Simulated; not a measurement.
# Zn2P2Nb, a composed functional: a self-consistent calculation at fixed positions

Program: an electronic-structure code (development build), plane waves with its own PAW datasets. The cell is a known structure type with other elements put in, at an estimated volume. It was generated, and needn't be a real material.

## Input

Lengths are in Å, energies in eV and positions fractional. Keys for the starting density, mixing and convergence are left out.

```yaml
crystal:
  lattice:
    - [1.981801, 3.432577, 0.0]
    - [-1.981801, 3.432577, 0.0]
    - [0.0, 0.0, 6.624666]
  atoms:
    - { symbol: Zn, position: [0.3333, 0.3334, 0.634] }
    - { symbol: Zn, position: [0.6667, 0.6666, 0.366] }
    - { symbol: P, position: [0.3333, 0.3334, 0.2589] }
    - { symbol: P, position: [0.6667, 0.6666, 0.7411] }
    - { symbol: Nb, position: [0.0, 0.0, 0.0] }
kpoints:
  mp_grid: { grid: [5, 5, 3], shift: [0.0, 0.0, 0.5] }
magnetization:
  spin_polarized: false
scf:
  occupations: { method: cold, width: 0.0173 }
  lower_state_search: "off"
hamiltonian:
  pseudopotentials: { kind: paw }
  xc: { exchange: r2scan, correlation: pbesol }
basis:
  ecutwfc: 500
```

## Result

- Free energy: -12755.5173 eV per cell, -2551.1035 eV per atom (its zero depends on the PAW datasets)
- Energy extrapolated to zero smearing: -12755.5168 eV per cell
- Valence electrons: 47
- k-points at the start of the run: 24
- Spin: not polarised

Electrons near each atom are the smooth valence density's integral over a sphere (radii in Å: Zn 1.40, P 1.39, Nb 1.40). The spheres may overlap, only waves up to 11 Å⁻¹ are summed, and the values aren't ionic charges.

| Atom | Electrons |
|---|---|
| Zn 1 | 11.42 |
| Zn 2 | 11.42 |
| P 3 | 4.74 |
| P 4 | 4.74 |
| Nb 5 | 10.99 |

Long-wave Fourier components of the smooth valence density, as its integral over the cell times exp(-iG·r), in electrons:

| h k l | d, Å | Re | Im |
|---|---|---|---|
| 0 0 1 | 6.625 | -3.95 | 0.00 |
| 0 1 0 | 3.433 | -3.66 | 0.00 |
| 1 0 0 | 3.433 | -3.65 | 0.00 |
| 1 1 0 | 3.433 | -3.65 | 0.00 |
| 0 0 2 | 3.312 | 1.00 | 0.00 |
| 0 1 1 | 3.048 | 20.3 | 0.00 |
| 0 1 -1 | 3.048 | 4.88 | 0.00 |
| 1 0 1 | 3.048 | 20.3 | 0.00 |
| 1 0 -1 | 3.048 | 4.87 | 0.00 |
| 1 1 1 | 3.048 | 4.87 | 0.00 |
| 1 1 -1 | 3.048 | 20.3 | 0.00 |
| 0 1 2 | 2.384 | -5.69 | 0.00 |
| 0 1 -2 | 2.384 | 19.0 | 0.00 |
| 1 0 2 | 2.384 | -5.69 | 0.00 |

This state isn't known to be the ground state.
